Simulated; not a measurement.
# SmSb, r2SCAN: a self-consistent calculation at fixed positions

Program: an electronic-structure code (development build), plane waves with its own PAW datasets. The cell is a known structure type with other elements put in, at an estimated volume. It was generated, and needn't be a real material.

## Input

Lengths are in Å, energies in eV and positions fractional. Keys for the starting density, mixing and convergence are left out.

```yaml
crystal:
  lattice:
    - [0.0, 3.160833, 3.160833]
    - [3.160833, 0.0, 3.160833]
    - [3.160833, 3.160833, 0.0]
  atoms:
    - { symbol: Sm, position: [0.0, 0.0, 0.0] }
    - { symbol: Sb, position: [0.5, 0.5, 0.5] }
kpoints:
  mp_grid: { grid: [5, 5, 5], shift: [0.0, 0.0, 0.0] }
magnetization:
  spin_polarized: false
scf:
  occupations: { method: fermi_dirac, width: 0.1063 }
  lower_state_search: standard
hamiltonian:
  pseudopotentials: { kind: paw }
  xc: r2scan
basis:
  ecutwfc: 500
```

## Result

- Free energy: -14754.8263 eV per cell, -7377.4131 eV per atom (its zero depends on the PAW datasets)
- Energy extrapolated to zero smearing: -14754.7313 eV per cell
- Valence electrons: 31
- k-points at the start of the run: 63 (the crystal's symmetry wasn't imposed)
- Spin: not polarised

Electrons near each atom are the smooth valence density's integral over a sphere (radii in Å: Sm 1.40, Sb 1.40). The spheres may overlap, only waves up to 11 Å⁻¹ are summed, and the values aren't ionic charges.

| Atom | Electrons |
|---|---|
| Sm 1 | 13.64 |
| Sb 2 | 13.29 |

Long-wave Fourier components of the smooth valence density, as its integral over the cell times exp(-iG·r), in electrons:

| h k l | d, Å | Re | Im |
|---|---|---|---|
| 0 0 1 | 3.650 | -0.19 | 0.00 |
| 0 1 0 | 3.650 | -0.17 | 0.00 |
| 1 0 0 | 3.650 | -0.19 | 0.00 |
| 1 1 1 | 3.650 | -0.19 | 0.00 |
| 0 1 1 | 3.161 | 18.4 | 0.00 |
| 1 0 1 | 3.161 | 18.4 | 0.00 |
| 1 1 0 | 3.161 | 18.4 | 0.00 |
| 0 1 -1 | 2.235 | 12.7 | 0.00 |
| 1 0 -1 | 2.235 | 12.7 | 0.00 |
| 1 1 2 | 2.235 | 12.7 | 0.00 |
| 1 2 1 | 2.235 | 12.7 | 0.00 |
| 1 -1 0 | 2.235 | 12.7 | 0.00 |
| 2 1 1 | 2.235 | 12.7 | 0.00 |
| 0 1 2 | 1.906 | -0.73 | 0.00 |

This state isn't known to be the ground state.
